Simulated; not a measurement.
# O6CeBiCs2, r2SCAN: a self-consistent calculation at fixed positions

Program: an electronic-structure code (development build), plane waves with its own PAW datasets. The cell is a known structure type with other elements put in, then strained and with its atoms displaced. It was generated, and needn't be a real material.

## Input

Lengths are in Å, energies in eV and positions fractional. Keys for the starting density, mixing and convergence are left out.

```yaml
crystal:
  lattice:
    - [0.098044, 4.326656, 4.358766]
    - [4.468638, 0.050054, 4.406756]
    - [4.519692, 4.4257, -0.001]
  atoms:
    - { symbol: O, position: [0.736625, 0.251548, 0.247241] }
    - { symbol: O, position: [0.247995, 0.752599, 0.248164] }
    - { symbol: O, position: [0.225917, 0.770929, 0.763064] }
    - { symbol: O, position: [0.748435, 0.217921, 0.769247] }
    - { symbol: O, position: [0.265708, 0.248743, 0.744544] }
    - { symbol: O, position: [0.748077, 0.745459, 0.244062] }
    - { symbol: Ce, position: [0.522069, 0.4917, 0.502352] }
    - { symbol: Bi, position: [0.982276, 0.990429, 0.019667] }
    - { symbol: Cs, position: [0.226836, 0.24864, 0.255462] }
    - { symbol: Cs, position: [0.759156, 0.715712, 0.760305] }
kpoints:
  mp_grid: { grid: [4, 4, 4], shift: [0.0, 0.0, 0.5] }
magnetization:
  spin_polarized: false
scf:
  occupations: { method: fermi_dirac, width: 0.0148 }
  lower_state_search: standard
hamiltonian:
  pseudopotentials: { kind: paw }
  xc: r2scan
basis:
  ecutwfc: 500
```

## Result

- Free energy: -33786.3731 eV per cell, -3378.6373 eV per atom (its zero depends on the PAW datasets)
- Energy extrapolated to zero smearing: -33786.3663 eV per cell
- Valence electrons: 81
- k-points at the start of the run: 32
- Spin: not polarised

Electrons near each atom are the smooth valence density's integral over a sphere (radii in Å: O 0.95, Ce 1.40, Bi 1.40, Cs 1.40). The spheres may overlap, only waves up to 11 Å⁻¹ are summed, and the values aren't ionic charges.

| Atom | Electrons |
|---|---|
| O 1 | 5.63 |
| O 2 | 5.60 |
| O 3 | 5.59 |
| O 4 | 5.67 |
| O 5 | 5.56 |
| O 6 | 5.71 |
| Ce 7 | 9.56 |
| Bi 8 | 12.89 |
| Cs 9 | 6.75 |
| Cs 10 | 6.74 |

Long-wave Fourier components of the smooth valence density, as its integral over the cell times exp(-iG·r), in electrons:

| h k l | d, Å | Re | Im |
|---|---|---|---|
| 0 0 1 | 5.130 | 4.59 | -1.34 |
| 1 1 1 | 5.127 | 2.71 | 1.32 |
| 0 1 0 | 5.051 | 3.75 | 0.18 |
| 1 0 0 | 4.978 | 4.14 | 2.45 |
| 0 1 1 | 4.443 | 18.1 | 1.06 |
| 1 1 0 | 4.383 | 17.7 | 1.42 |
| 1 0 1 | 4.349 | 17.8 | 0.12 |
| 1 1 2 | 3.162 | 10.3 | -0.16 |
| 1 2 1 | 3.137 | 9.84 | 3.58 |
| 0 1 -1 | 3.105 | 9.85 | 1.28 |
| 1 0 -1 | 3.103 | 9.74 | 1.82 |
| 2 1 1 | 3.070 | 9.32 | 2.00 |
| 1 -1 0 | 3.057 | 9.61 | -2.43 |
| 1 2 2 | 2.701 | -0.05 | 0.17 |

This state isn't known to be the ground state.
